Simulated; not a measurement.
# Cl4Ni2, PBE: a self-consistent calculation at fixed positions

Program: an electronic-structure code (development build), plane waves with its own PAW datasets. The system is an isolated atom, molecule or cluster in a periodic box.

## Input

Lengths are in Å, energies in eV and positions fractional. Keys for the starting density, mixing and convergence are left out.

```yaml
crystal:
  lattice:
    - [13.623054, 0.0, 0.0]
    - [0.0, 14.106885, 0.0]
    - [0.0, 0.0, 13.782859]
  atoms:
    - { symbol: Cl, position: [0.567448624, 0.444123924, 0.615385822] }
    - { symbol: Ni, position: [0.535523737, 0.499113512, 0.454282229], spin: 2 }
    - { symbol: Ni, position: [0.396206664, 0.494341177, 0.622561069], spin: 2 }
    - { symbol: Cl, position: [0.381866478, 0.416793257, 0.466418206] }
    - { symbol: Cl, position: [0.451073987, 0.631230598, 0.528995665] }
    - { symbol: Cl, position: [0.618133522, 0.368769402, 0.377438931] }
kpoints:
  mp_grid: { grid: [1, 1, 1], shift: [0.0, 0.0, 0.0] }
magnetization:
  spin_polarized: true
scf:
  occupations: { method: fermi_dirac, width: 0.0181 }
hamiltonian:
  pseudopotentials: { kind: paw }
  xc: pbe
basis:
  ecutwfc: 420
```

## Result

- Free energy: -15997.3473 eV per cell, -2666.2246 eV per atom (its zero depends on the PAW datasets)
- Energy extrapolated to zero smearing: -15997.3472 eV per cell
- Valence electrons: 64
- k-points at the start of the run: 1
- Spin: collinear
- Total spin moment of the cell: about 4.0 μB

Electrons near each atom are the smooth valence density's integral over a sphere (radii in Å: Cl 1.28, Ni 1.38). The spheres may overlap, only waves up to 11 Å⁻¹ are summed, and the values aren't ionic charges. The spin moments are the program's own, from other spheres that don't overlap.

| Atom | Electrons | Spin moment, μB |
|---|---|---|
| Cl 1 | 6.13 | 0.22 |
| Ni 2 | 17.07 | 1.45 |
| Ni 3 | 16.90 | 1.36 |
| Cl 4 | 6.13 | 0.22 |
| Cl 5 | 6.14 | 0.16 |
| Cl 6 | 6.08 | 0.20 |

Long-wave Fourier components of the smooth valence density, as its integral over the cell times exp(-iG·r), in electrons:

| h k l | d, Å | Re | Im |
|---|---|---|---|
| 0 1 0 | 14.107 | -56.7 | -6.62 |
| 0 0 1 | 13.783 | -52.9 | 6.61 |
| 1 0 0 | 13.623 | -53.9 | -5.81 |
| 0 1 1 | 9.858 | 43.7 | -3.29 |
| 0 1 -1 | 9.858 | 50.0 | 11.8 |
| 1 1 0 | 9.800 | 51.2 | 10.2 |
| 1 -1 0 | 9.800 | 44.8 | 1.99 |
| 1 0 1 | 9.689 | 53.9 | -0.53 |
| 1 0 -1 | 9.689 | 36.0 | 10.3 |
| 1 1 1 | 7.987 | -47.9 | -2.40 |
| 1 1 -1 | 7.987 | -36.3 | -11.9 |
| 1 -1 1 | 7.987 | -48.1 | 4.77 |
| 1 -1 -1 | 7.987 | -27.9 | -9.54 |
| 0 2 0 | 7.053 | 40.2 | 10.9 |

This state isn't known to be the ground state.
